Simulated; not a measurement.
# Sc2C2O6, r2SCAN: a self-consistent calculation at fixed positions

Program: an electronic-structure code (development build), plane waves with its own PAW datasets. The cell is disordered. It was generated, and needn't be a real material.

## Input

Lengths are in Å, energies in eV and positions fractional. Keys for the starting density, mixing and convergence are left out.

```yaml
crystal:
  lattice:
    - [4.232428, 0.423991, 0.213474]
    - [-0.384527, 5.39238, -0.379427]
    - [0.020222, -0.517184, 4.739876]
  atoms:
    - { symbol: Sc, position: [0.316422, 0.162657, 0.888366] }
    - { symbol: Sc, position: [0.91822, 0.67048, 0.886931] }
    - { symbol: C, position: [0.058695, 0.384659, 0.363519] }
    - { symbol: C, position: [0.457899, 0.77054, 0.515164] }
    - { symbol: O, position: [0.689348, 0.322735, 0.552888] }
    - { symbol: O, position: [0.157178, 0.043685, 0.353687] }
    - { symbol: O, position: [0.638073, 0.494451, 0.271822] }
    - { symbol: O, position: [0.819469, 0.953974, 0.540286] }
    - { symbol: O, position: [0.808525, 0.106812, 0.161891] }
    - { symbol: O, position: [0.401928, 0.803779, 0.140874] }
kpoints:
  mp_grid: { grid: [4, 4, 4], shift: [0.0, 0.0, 0.5] }
magnetization:
  spin_polarized: false
scf:
  occupations: { method: fermi_dirac }
  lower_state_search: "off"
hamiltonian:
  pseudopotentials: { kind: paw }
  xc: r2scan
basis:
  ecutwfc: 500
```

## Result

- Free energy: -8173.7171 eV per cell, -817.3717 eV per atom (its zero depends on the PAW datasets)
- Energy extrapolated to zero smearing: -8173.6429 eV per cell
- Valence electrons: 66
- k-points at the start of the run: 32
- Spin: not polarised

Electrons near each atom are the smooth valence density's integral over a sphere (radii in Å: Sc 1.40, C 1.06, O 0.95). The spheres may overlap, only waves up to 11 Å⁻¹ are summed, and the values aren't ionic charges.

| Atom | Electrons |
|---|---|
| Sc 1 | 9.23 |
| Sc 2 | 9.21 |
| C 3 | 3.24 |
| C 4 | 3.22 |
| O 5 | 5.47 |
| O 6 | 5.48 |
| O 7 | 5.45 |
| O 8 | 5.47 |
| O 9 | 5.49 |
| O 10 | 5.52 |

Long-wave Fourier components of the smooth valence density, as its integral over the cell times exp(-iG·r), in electrons:

| h k l | d, Å | Re | Im |
|---|---|---|---|
| 0 1 0 | 5.330 | 7.10 | -1.92 |
| 0 0 1 | 4.686 | -0.33 | -6.26 |
| 1 0 0 | 4.253 | 0.94 | 5.75 |
| 0 1 -1 | 3.881 | 0.69 | 4.75 |
| 1 1 0 | 3.380 | 0.72 | -5.92 |
| 1 -1 0 | 3.272 | 2.96 | -7.24 |
| 0 1 1 | 3.243 | -1.16 | 2.21 |
| 1 0 1 | 3.228 | 0.92 | -3.94 |
| 1 0 -1 | 3.076 | -0.47 | -8.70 |
| 1 -1 1 | 2.890 | 7.40 | -4.27 |
| 1 1 -1 | 2.844 | -0.15 | 13.3 |
| 0 2 0 | 2.665 | -0.97 | -5.31 |
| 1 1 1 | 2.648 | -19.2 | -9.67 |
| 0 2 -1 | 2.519 | -10.4 | -4.19 |

This state isn't known to be the ground state.
